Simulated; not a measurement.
# Tb2Cu2Sb4, r2SCAN +U: a self-consistent calculation at fixed positions

Program: an electronic-structure code (development build), plane waves with its own PAW datasets. The cell is strained, with displaced atoms. It was generated, and needn't be a real material.

## Input

Lengths are in Å, energies in eV and positions fractional. Keys for the starting density, mixing and convergence are left out.

```yaml
crystal:
  lattice:
    - [4.363088, -0.034988, 0.001127]
    - [-0.034988, 4.058012, 0.057321]
    - [0.002618, 0.133164, 10.118363]
  atoms:
    - { symbol: Tb, position: [0.25937, 0.260731, 0.752507], spin: 6.0 }
    - { symbol: Tb, position: [0.761029, 0.764619, 0.252632], spin: 6.0 }
    - { symbol: Cu, position: [0.736403, 0.246427, 0.004288], spin: 1.0 }
    - { symbol: Cu, position: [0.237685, 0.758124, 0.014303], spin: 1.0 }
    - { symbol: Sb, position: [0.766274, 0.250219, 0.5013] }
    - { symbol: Sb, position: [0.258469, 0.72378, 0.507101] }
    - { symbol: Sb, position: [0.235248, 0.248081, 0.161131] }
    - { symbol: Sb, position: [0.735776, 0.717337, 0.840449] }
kpoints:
  mp_grid: { grid: [4, 5, 2], shift: [0.5, 0.5, 0.5] }
magnetization:
  spin_polarized: true
scf:
  occupations: { method: fermi_dirac }
hamiltonian:
  pseudopotentials: { kind: paw }
  xc: r2scan
  hubbard:
    projectors: all-electron-ortho-atomic
    sites: [{ species: Cu, l: d, u: 4.28, j: 0.71 }]
basis:
  ecutwfc: 500
```

## Result

- Free energy: -59177.2579 eV per cell, -7397.1572 eV per atom (its zero depends on the PAW datasets)
- Energy extrapolated to zero smearing: -59177.2121 eV per cell
- Valence electrons: 136
- k-points at the start of the run: 20
- Spin: collinear
- Total spin moment of the cell: about 11.9 μB

Electrons near each atom are the smooth valence density's integral over a sphere (radii in Å: Tb 1.40, Cu 1.40, Sb 1.40). The spheres may overlap, only waves up to 11 Å⁻¹ are summed, and the values aren't ionic charges. The spin moments are the program's own, from other spheres that don't overlap.

| Atom | Electrons | Spin moment, μB |
|---|---|---|
| Tb 1 | 16.73 | 5.96 |
| Tb 2 | 16.72 | 5.96 |
| Cu 3 | 18.63 | -0.01 |
| Cu 4 | 18.65 | -0.01 |
| Sb 5 | 13.20 | -0.03 |
| Sb 6 | 13.21 | -0.03 |
| Sb 7 | 13.41 | -0.02 |
| Sb 8 | 13.33 | -0.02 |

Long-wave Fourier components of the smooth valence density, as its integral over the cell times exp(-iG·r), in electrons:

| h k l | d, Å | Re | Im |
|---|---|---|---|
| 0 0 1 | 10.116 | 23.7 | -1.48 |
| 0 0 2 | 5.058 | 17.0 | -4.17 |
| 1 0 0 | 4.363 | 0.61 | -0.06 |
| 0 1 0 | 4.056 | -2.38 | -0.42 |
| 1 0 1 | 4.007 | 7.90 | -3.84 |
| 1 0 -1 | 4.005 | -9.26 | 3.32 |
| 0 1 1 | 3.801 | 11.4 | -4.65 |
| 0 1 -1 | 3.730 | -7.80 | 3.84 |
| 0 0 3 | 3.372 | -8.51 | -3.54 |
| 1 0 2 | 3.305 | -19.8 | -1.31 |
| 1 0 -2 | 3.302 | 20.1 | 2.11 |
| 0 1 2 | 3.207 | -14.2 | -1.97 |
| 0 1 -2 | 3.123 | 14.0 | 1.70 |
| 1 -1 0 | 2.996 | -6.06 | 0.07 |

This state isn't known to be the ground state. An open f shell has many self-consistent states, and a run often ends in a higher one.
